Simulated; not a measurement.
# ScGaNi2, PBE: a self-consistent calculation at fixed positions

Program: an electronic-structure code (development build), plane waves with its own PAW datasets. The cell is strained, with displaced atoms. It was generated, and needn't be a real material.

## Input

Lengths are in Å, energies in eV and positions fractional. Keys for the starting density, mixing and convergence are left out.

```yaml
crystal:
  lattice:
    - [0.040054, 3.044675, 3.04196]
    - [3.032155, 0.045306, 3.036708]
    - [3.046894, 3.054162, 0.030567]
  atoms:
    - { symbol: Sc, position: [0.435895, 0.491792, 0.513361] }
    - { symbol: Ga, position: [0.975408, 0.03493, 0.983797] }
    - { symbol: Ni, position: [0.23575, 0.301881, 0.275642] }
    - { symbol: Ni, position: [0.702435, 0.773576, 0.771037] }
kpoints:
  mp_grid: { grid: [5, 5, 5], shift: [0.0, 0.0, 0.5] }
magnetization:
  spin_polarized: false
scf:
  occupations: { method: fermi_dirac }
  lower_state_search: "off"
hamiltonian:
  pseudopotentials: { kind: paw }
  xc: pbe
basis:
  ecutwfc: 420
```

## Result

- Free energy: -17600.0074 eV per cell, -4400.0018 eV per atom (its zero depends on the PAW datasets)
- Energy extrapolated to zero smearing: -17599.9687 eV per cell
- Valence electrons: 60
- k-points at the start of the run: 63
- Spin: not polarised

Electrons near each atom are the smooth valence density's integral over a sphere (radii in Å: Sc 1.40, Ga 1.40, Ni 1.38). The spheres may overlap, only waves up to 11 Å⁻¹ are summed, and the values aren't ionic charges.

| Atom | Electrons |
|---|---|
| Sc 1 | 10.01 |
| Ga 2 | 12.33 |
| Ni 3 | 17.83 |
| Ni 4 | 17.77 |

Long-wave Fourier components of the smooth valence density, as the integral over the cell of the density times exp(-iG·r), in electrons:

| h k l | d, Å | Re | Im |
|---|---|---|---|
| 1 1 1 | 3.536 | 9.12 | -3.42 |
| 0 0 1 | 3.489 | 2.21 | 1.66 |
| 1 0 0 | 3.474 | 0.13 | -1.89 |
| 0 1 0 | 3.466 | -0.08 | -1.90 |
| 1 0 1 | 3.026 | -12.2 | 3.07 |
| 1 1 0 | 3.024 | -12.0 | 3.40 |
| 0 1 1 | 3.019 | -9.77 | 8.96 |
| 1 1 2 | 2.157 | 32.0 | -4.89 |
| 2 1 1 | 2.152 | 31.5 | 4.58 |
| 1 2 1 | 2.145 | 30.4 | -8.27 |
| 1 0 -1 | 2.128 | 31.8 | 9.78 |
| 0 1 -1 | 2.127 | 33.1 | -3.67 |
| 1 -1 0 | 2.118 | 30.8 | 13.3 |
| 2 1 2 | 1.841 | -2.78 | 0.52 |

This state isn't known to be the ground state. Spin polarisation was switched off, and a magnetic state may lie much lower.
